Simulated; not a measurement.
# Ca2Ge2Mn2, PBEsol with spin-orbit coupling: a self-consistent calculation at fixed positions

Program: an electronic-structure code (development build), plane waves with its own PAW datasets. The cell is a crystal's, with a point defect. It was generated, and needn't be a real material.

## Input

Lengths are in Å, energies in eV and positions fractional. Keys for the starting density, mixing and convergence are left out.

```yaml
crystal:
  lattice:
    - [4.23669, -0.091419, 0.046746]
    - [-0.091419, 4.312574, 0.022186]
    - [0.079403, 0.037686, 7.265721]
  atoms:
    - { symbol: Ca, position: [0.998257, 0.517713, 0.690393] }
    - { symbol: Ge, position: [0.517723, 0.963874, 0.275524] }
    - { symbol: Ge, position: [0.944273, 0.495091, 0.132425] }
    - { symbol: Ca, position: [0.501681, 0.980673, 0.811326] }
    - { symbol: Mn, position: [0.01987, 0.05118, 0.022215] }
    - { symbol: Mn, position: [0.484357, 0.440488, 6.4e-05] }
kpoints:
  mp_grid: { grid: [4, 4, 3], shift: [0.0, 0.5, 0.0] }
magnetization:
  noncollinear: true
  spin_orbit: true
scf:
  occupations: { method: gaussian, width: 0.0885 }
hamiltonian:
  pseudopotentials: { kind: paw_fr }
  xc: pbesol
basis:
  ecutwfc: 420
```

## Result

- Free energy: -19828.3596 eV per cell, -3304.7266 eV per atom (its zero depends on the PAW datasets)
- Energy extrapolated to zero smearing: -19828.3405 eV per cell
- Valence electrons: 78
- k-points at the start of the run: 24
- Spin: spinor wavefunctions, with every site's spin moment under 0.01 μB

Electrons near each atom are the smooth valence density's integral over a sphere (radii in Å: Ca 1.40, Ge 1.40, Mn 1.40). The spheres may overlap, only waves up to 11 Å⁻¹ are summed, and the values aren't ionic charges.

| Atom | Electrons |
|---|---|
| Ca 1 | 8.50 |
| Ge 2 | 12.59 |
| Ge 3 | 13.45 |
| Ca 4 | 8.94 |
| Mn 5 | 14.86 |
| Mn 6 | 14.82 |

Long-wave Fourier components of the smooth valence density, as the integral over the cell of the density times exp(-iG·r), in electrons:

| h k l | d, Å | Re | Im |
|---|---|---|---|
| 0 0 1 | 7.264 | 34.8 | -7.97 |
| 0 1 0 | 4.309 | 0.01 | -4.65 |
| 1 0 0 | 4.233 | -0.76 | 2.56 |
| 0 1 1 | 3.724 | -3.81 | -12.6 |
| 1 0 1 | 3.693 | 7.12 | 1.13 |
| 0 1 -1 | 3.688 | -4.28 | -4.64 |
| 0 0 2 | 3.632 | 2.14 | -9.93 |
| 1 0 -1 | 3.622 | 0.05 | -1.66 |
| 1 -1 0 | 3.087 | -9.20 | -0.57 |
| 1 1 0 | 2.957 | -10.8 | -4.55 |
| 1 -1 1 | 2.849 | 15.9 | 1.22 |
| 1 -1 -1 | 2.832 | 13.6 | -6.80 |
| 0 1 2 | 2.792 | -9.58 | 7.22 |
| 1 0 2 | 2.787 | 9.86 | -25.0 |

A later search on this cell and these settings reached a state 73 meV per atom lower, so the state above isn't the ground state.
